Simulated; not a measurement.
# As2Y, r2SCAN: a self-consistent calculation at fixed positions

Program: an electronic-structure code (development build), plane waves with its own PAW datasets. The cell is a known structure type with other elements put in, then strained and with its atoms displaced. It was generated, and needn't be a real material.

## Input

Lengths are in Å, energies in eV and positions fractional. Keys for the starting density, mixing and convergence are left out.

```yaml
crystal:
  lattice:
    - [0.014257, 3.334865, 3.219368]
    - [3.110766, -0.031569, 3.265194]
    - [3.090841, 3.360765, -0.011644]
  atoms:
    - { symbol: As, position: [0.226473, 0.279252, 0.224384] }
    - { symbol: As, position: [0.751481, 0.753477, 0.739854] }
    - { symbol: "Y", position: [0.98716, 0.003648, 0.99252] }
kpoints:
  mp_grid: { grid: [5, 5, 5], shift: [0.0, 0.5, 0.0] }
magnetization:
  spin_polarized: false
scf:
  occupations: { method: fermi_dirac }
  lower_state_search: "off"
hamiltonian:
  pseudopotentials: { kind: paw }
  xc: r2scan
basis:
  ecutwfc: 500
```

## Result

- Free energy: -13590.3532 eV per cell, -4530.1177 eV per atom (its zero depends on the PAW datasets)
- Energy extrapolated to zero smearing: -13590.3220 eV per cell
- Valence electrons: 41
- k-points at the start of the run: 63
- Spin: not polarised

Electrons near each atom are the smooth valence density's integral over a sphere (radii in Å: As 1.40, Y 1.40). The spheres may overlap, only waves up to 11 Å⁻¹ are summed, and the values aren't ionic charges.

| Atom | Electrons |
|---|---|
| As 1 | 14.10 |
| As 2 | 14.10 |
| Y 3 | 9.06 |

Long-wave Fourier components of the smooth valence density, as its integral over the cell times exp(-iG·r), in electrons:

| h k l | d, Å | Re | Im |
|---|---|---|---|
| 0 1 0 | 3.766 | 4.72 | 0.05 |
| 0 0 1 | 3.733 | 7.60 | 0.42 |
| 1 1 1 | 3.720 | 5.40 | 0.60 |
| 1 0 0 | 3.697 | 8.21 | 0.64 |
| 1 0 1 | 3.363 | -15.2 | -3.12 |
| 1 1 0 | 3.248 | -15.5 | 1.06 |
| 0 1 1 | 3.094 | -15.1 | -0.06 |
| 0 1 -1 | 2.357 | 19.9 | -3.80 |
| 2 1 1 | 2.316 | 19.7 | 3.08 |
| 1 -1 0 | 2.279 | 19.3 | 3.11 |
| 1 1 2 | 2.275 | 19.4 | 3.61 |
| 1 2 1 | 2.252 | 19.5 | -0.10 |
| 1 0 -1 | 2.228 | 19.4 | -0.57 |
| 1 -1 1 | 2.018 | 5.67 | 1.28 |

This state isn't known to be the ground state.
